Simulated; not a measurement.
# Ta4S8, a composed functional: a self-consistent calculation at fixed positions

Program: an electronic-structure code (development build), plane waves with its own PAW datasets. The cell is a known structure type with other elements put in, at an estimated volume. It was generated, and needn't be a real material.

## Input

Lengths are in Å, energies in eV and positions fractional. Keys for the starting density, mixing and convergence are left out.

```yaml
crystal:
  lattice:
    - [3.313601, 0.0, 0.0]
    - [-1.656801, 2.869665, 0.0]
    - [0.0, 0.0, 24.312587]
  atoms:
    - { symbol: Ta, position: [0.0, 0.0, 0.25] }
    - { symbol: Ta, position: [0.0, 0.0, 0.75] }
    - { symbol: S, position: [0.0, 0.0, 0.432] }
    - { symbol: S, position: [0.0, 0.0, 0.568] }
    - { symbol: S, position: [0.6667, 0.3333, 0.185] }
    - { symbol: S, position: [0.6666, 0.3333, 0.815] }
    - { symbol: Ta, position: [0.3333, 0.6667, 0.5] }
    - { symbol: Ta, position: [0.0, 0.0, 0.0] }
    - { symbol: S, position: [0.6667, 0.3333, 0.318] }
    - { symbol: S, position: [0.6666, 0.3333, 0.682] }
    - { symbol: S, position: [0.3333, 0.6667, 0.066] }
    - { symbol: S, position: [0.3334, 0.6667, 0.934] }
kpoints:
  mp_grid: { grid: [6, 6, 1], shift: [0.0, 0.0, 0.0] }
magnetization:
  spin_polarized: false
scf:
  occupations: { method: fermi_dirac }
  lower_state_search: "off"
hamiltonian:
  pseudopotentials: { kind: paw }
  xc: { exchange: slater, correlation: pbe }
basis:
  ecutwfc: 420
```

## Result

- Free energy: -45227.8631 eV per cell, -3768.9886 eV per atom (its zero depends on the PAW datasets)
- Energy extrapolated to zero smearing: -45227.7248 eV per cell
- Valence electrons: 100
- k-points at the start of the run: 20
- Spin: not polarised

Electrons near each atom are the smooth valence density's integral over a sphere (radii in Å: Ta 1.40, S 1.32). The spheres may overlap, only waves up to 11 Å⁻¹ are summed, and the values aren't ionic charges.

| Atom | Electrons |
|---|---|
| Ta 1 | 11.28 |
| Ta 2 | 11.28 |
| S 3 | 5.30 |
| S 4 | 5.30 |
| S 5 | 5.37 |
| S 6 | 5.37 |
| Ta 7 | 11.22 |
| Ta 8 | 11.30 |
| S 9 | 5.30 |
| S 10 | 5.30 |
| S 11 | 5.34 |
| S 12 | 5.34 |

Long-wave Fourier components of the smooth valence density, as its integral over the cell times exp(-iG·r), in electrons:

| h k l | d, Å | Re | Im |
|---|---|---|---|
| 0 0 1 | 24.313 | -0.14 | 0.00 |
| 0 0 2 | 12.156 | -0.11 | 0.00 |
| 0 0 3 | 8.104 | 0.59 | 0.00 |
| 0 0 4 | 6.078 | 38.6 | 0.00 |
| 0 0 5 | 4.862 | 0.87 | 0.00 |
| 0 0 6 | 4.052 | -0.19 | 0.00 |
| 0 0 7 | 3.473 | -0.69 | 0.00 |
| 0 0 8 | 3.039 | 5.87 | 0.00 |
| 0 1 0 | 2.870 | 13.0 | 1.24 |
| 1 -1 0 | 2.870 | 13.0 | 1.24 |
| 1 0 0 | 2.870 | 13.0 | -1.24 |
| 0 1 1 | 2.850 | 2.82 | -1.51 |
| 0 1 -1 | 2.850 | 2.82 | -1.51 |
| 1 -1 1 | 2.850 | 2.82 | -1.50 |

This state isn't known to be the ground state.
